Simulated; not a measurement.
# CoTbS2, a composed functional: a self-consistent calculation at fixed positions

Program: an electronic-structure code (development build), plane waves with its own PAW datasets. The cell is a known structure type with other elements put in, at an estimated volume. It was generated, and needn't be a real material.

## Input

Lengths are in Å, energies in eV and positions fractional. Keys for the starting density, mixing and convergence are left out.

```yaml
crystal:
  lattice:
    - [3.73925075, 0.0, 0.0]
    - [-1.86962538, 3.23829099, 0.0]
    - [-1.86962538, 1.07942999, 6.73144561]
  atoms:
    - { symbol: Co, position: [0.0, 0.0, 0.0] }
    - { symbol: Tb, position: [0.5, 0.5, 0.5] }
    - { symbol: S, position: [0.23463, 0.76537, 0.70389] }
    - { symbol: S, position: [0.76537, 0.23463, 0.29611] }
kpoints:
  mp_grid: { grid: [6, 6, 3], shift: [0.5, 0.5, 0.0] }
magnetization:
  spin_polarized: false
scf:
  occupations: { method: fermi_dirac }
  lower_state_search: "off"
hamiltonian:
  pseudopotentials: { kind: paw }
  xc: { exchange: { b88: 0.62, slater: 0.38 }, correlation: pbesol }
basis:
  ecutwfc: 420
```

## Result

- Free energy: -16740.3384 eV per cell, -4185.0846 eV per atom (its zero depends on the PAW datasets)
- Energy extrapolated to zero smearing: -16739.9159 eV per cell
- Valence electrons: 48
- k-points at the start of the run: 33
- Spin: not polarised

Electrons near each atom are the smooth valence density's integral over a sphere (radii in Å: Co 1.39, Tb 1.40, S 1.32). The spheres may overlap, only waves up to 11 Å⁻¹ are summed, and the values aren't ionic charges.

| Atom | Electrons |
|---|---|
| Co 1 | 15.78 |
| Tb 2 | 17.24 |
| S 3 | 5.40 |
| S 4 | 5.40 |

Long-wave Fourier components of the smooth valence density, as its integral over the cell times exp(-iG·r), in electrons:

| h k l | d, Å | Re | Im |
|---|---|---|---|
| 0 0 1 | 6.731 | -3.96 | 0.00 |
| 0 0 2 | 3.366 | 20.7 | 0.00 |
| 1 -1 -1 | 3.197 | 1.29 | 0.00 |
| 0 1 0 | 3.197 | 1.29 | 0.00 |
| 1 0 0 | 3.197 | 1.29 | 0.00 |
| 0 1 1 | 3.084 | 19.2 | 0.00 |
| 1 0 -1 | 3.084 | 19.2 | 0.00 |
| 1 -1 0 | 3.084 | 19.2 | 0.00 |
| 0 1 -1 | 2.726 | 26.7 | 0.00 |
| 1 0 1 | 2.726 | 26.7 | 0.00 |
| 1 -1 -2 | 2.726 | 26.7 | 0.00 |
| 0 1 2 | 2.526 | 3.16 | 0.00 |
| 1 0 -2 | 2.526 | 3.16 | 0.00 |
| 1 -1 1 | 2.526 | 3.16 | 0.00 |

This state isn't known to be the ground state.
